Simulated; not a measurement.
# Lu2Tl6, PBE: a self-consistent calculation at fixed positions

Program: an electronic-structure code (development build), plane waves with its own PAW datasets. The cell is disordered. It was generated, and needn't be a real material.

## Input

Lengths are in Å, energies in eV and positions fractional. Keys for the starting density, mixing and convergence are left out.

```yaml
crystal:
  lattice:
    - [5.842414, 0.793727, 0.163785]
    - [0.433736, 6.10616, -0.018233]
    - [0.014412, -2.147942, 5.984832]
  atoms:
    - { symbol: Lu, position: [0.058597, 0.273421, 0.471086] }
    - { symbol: Lu, position: [0.876057, 0.369557, 0.001178] }
    - { symbol: Tl, position: [0.094121, 0.733442, 0.37328] }
    - { symbol: Tl, position: [0.851094, 0.787179, 0.793948] }
    - { symbol: Tl, position: [0.513114, 0.142188, 0.694917] }
    - { symbol: Tl, position: [0.27876, 0.924279, 0.931995] }
    - { symbol: Tl, position: [0.643253, 0.905506, 0.23175] }
    - { symbol: Tl, position: [0.541396, 0.544463, 0.496527] }
kpoints:
  mp_grid: { grid: [3, 3, 3], shift: [0.5, 0.0, 0.0] }
magnetization:
  spin_polarized: false
scf:
  occupations: { method: fermi_dirac }
  lower_state_search: "off"
hamiltonian:
  pseudopotentials: { kind: paw }
  xc: pbe
basis:
  ecutwfc: 420
```

## Result

- Free energy: -98127.2838 eV per cell, -12265.9105 eV per atom (its zero depends on the PAW datasets)
- Energy extrapolated to zero smearing: -98127.2166 eV per cell
- Valence electrons: 128
- k-points at the start of the run: 14
- Spin: not polarised

Electrons near each atom are the smooth valence density's integral over a sphere (radii in Å: Lu 1.40, Tl 1.40). The spheres may overlap, only waves up to 11 Å⁻¹ are summed, and the values aren't ionic charges.

| Atom | Electrons |
|---|---|
| Lu 1 | 22.83 |
| Lu 2 | 22.81 |
| Tl 3 | 11.45 |
| Tl 4 | 11.53 |
| Tl 5 | 11.46 |
| Tl 6 | 11.41 |
| Tl 7 | 11.45 |
| Tl 8 | 11.40 |

Long-wave Fourier components of the smooth valence density, as its integral over the cell times exp(-iG·r), in electrons:

| h k l | d, Å | Re | Im |
|---|---|---|---|
| 0 0 1 | 5.971 | -7.72 | 2.20 |
| 1 0 0 | 5.765 | 21.9 | 11.7 |
| 0 1 0 | 5.628 | -2.15 | -11.4 |
| 0 1 -1 | 5.052 | 1.67 | 0.30 |
| 1 1 0 | 4.534 | -14.8 | -26.0 |
| 1 0 1 | 4.270 | 0.10 | 9.63 |
| 1 1 -1 | 4.098 | 6.08 | -9.79 |
| 1 0 -1 | 4.034 | 3.44 | 23.5 |
| 1 -1 0 | 3.659 | -15.6 | 5.43 |
| 1 -1 1 | 3.558 | -9.59 | -13.3 |
| 0 1 1 | 3.534 | 8.15 | 9.10 |
| 1 1 1 | 3.264 | -2.95 | -11.8 |
| 0 1 -2 | 3.118 | -17.5 | -30.1 |
| 0 0 2 | 2.986 | 26.3 | 15.9 |

This state isn't known to be the ground state.
